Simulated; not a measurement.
# Eu2Lu2Te6, a composed functional: a self-consistent calculation at fixed positions

Program: an electronic-structure code (development build), plane waves with its own PAW datasets. The cell is a known structure type with other elements put in, at an estimated volume. It was generated, and needn't be a real material.

## Input

Lengths are in Å, energies in eV and positions fractional. Keys for the starting density, mixing and convergence are left out.

```yaml
crystal:
  lattice:
    - [4.262817, 0.0, 0.0]
    - [2.131409, -6.915956, 0.0]
    - [0.0, 0.0, -10.499524]
  atoms:
    - { symbol: Eu, position: [0.74823, 0.50354, 0.75] }
    - { symbol: Eu, position: [0.25177, 0.49646, 0.25] }
    - { symbol: Lu, position: [0.0, 0.0, 0.0] }
    - { symbol: Lu, position: [0.0, 0.0, 0.5] }
    - { symbol: Te, position: [0.35622, 0.28756, 0.93766] }
    - { symbol: Te, position: [0.64378, 0.71244, 0.43766] }
    - { symbol: Te, position: [0.64378, 0.71244, 0.06234] }
    - { symbol: Te, position: [0.35622, 0.28756, 0.56234] }
    - { symbol: Te, position: [0.08646, 0.82708, 0.75] }
    - { symbol: Te, position: [0.91354, 0.17292, 0.25] }
kpoints:
  mp_grid: { grid: [5, 3, 2], shift: [0.5, 0.0, 0.5] }
magnetization:
  spin_polarized: false
scf:
  occupations: { method: fermi_dirac }
  lower_state_search: standard
hamiltonian:
  pseudopotentials: { kind: paw }
  xc: { exchange: r2scan, correlation: pbe }
basis:
  ecutwfc: 500
```

## Result

- Free energy: -89009.5655 eV per cell, -8900.9566 eV per atom (its zero depends on the PAW datasets)
- Energy extrapolated to zero smearing: -89009.4931 eV per cell
- Valence electrons: 180
- k-points at the start of the run: 8
- Spin: not polarised

Electrons near each atom are the smooth valence density's integral over a sphere (radii in Å: Eu 1.40, Lu 1.40, Te 1.40). The spheres may overlap, only waves up to 11 Å⁻¹ are summed, and the values aren't ionic charges.

| Atom | Electrons |
|---|---|
| Eu 1 | 14.57 |
| Eu 2 | 14.57 |
| Lu 3 | 22.82 |
| Lu 4 | 22.82 |
| Te 5 | 14.24 |
| Te 6 | 14.24 |
| Te 7 | 14.24 |
| Te 8 | 14.24 |
| Te 9 | 14.32 |
| Te 10 | 14.32 |

Long-wave Fourier components of the smooth valence density, as its integral over the cell times exp(-iG·r), in electrons:

| h k l | d, Å | Re | Im |
|---|---|---|---|
| 0 1 0 | 6.916 | 16.1 | 0.00 |
| 0 1 1 | 5.776 | -4.59 | 0.00 |
| 0 1 -1 | 5.776 | 4.59 | 0.00 |
| 0 0 2 | 5.250 | 26.9 | 0.00 |
| 0 1 2 | 4.181 | 45.0 | 0.00 |
| 0 1 -2 | 4.181 | 45.0 | 0.00 |
| 1 0 0 | 4.074 | 30.2 | 0.00 |
| 1 1 0 | 4.074 | 30.2 | 0.00 |
| 1 0 1 | 3.798 | 2.51 | 0.00 |
| 1 0 -1 | 3.798 | -2.51 | 0.00 |
| 1 1 1 | 3.798 | -2.51 | 0.00 |
| 1 1 -1 | 3.798 | 2.51 | 0.00 |
| 0 2 0 | 3.458 | 8.58 | 0.00 |
| 0 2 1 | 3.284 | -22.9 | 0.00 |

This state isn't known to be the ground state.
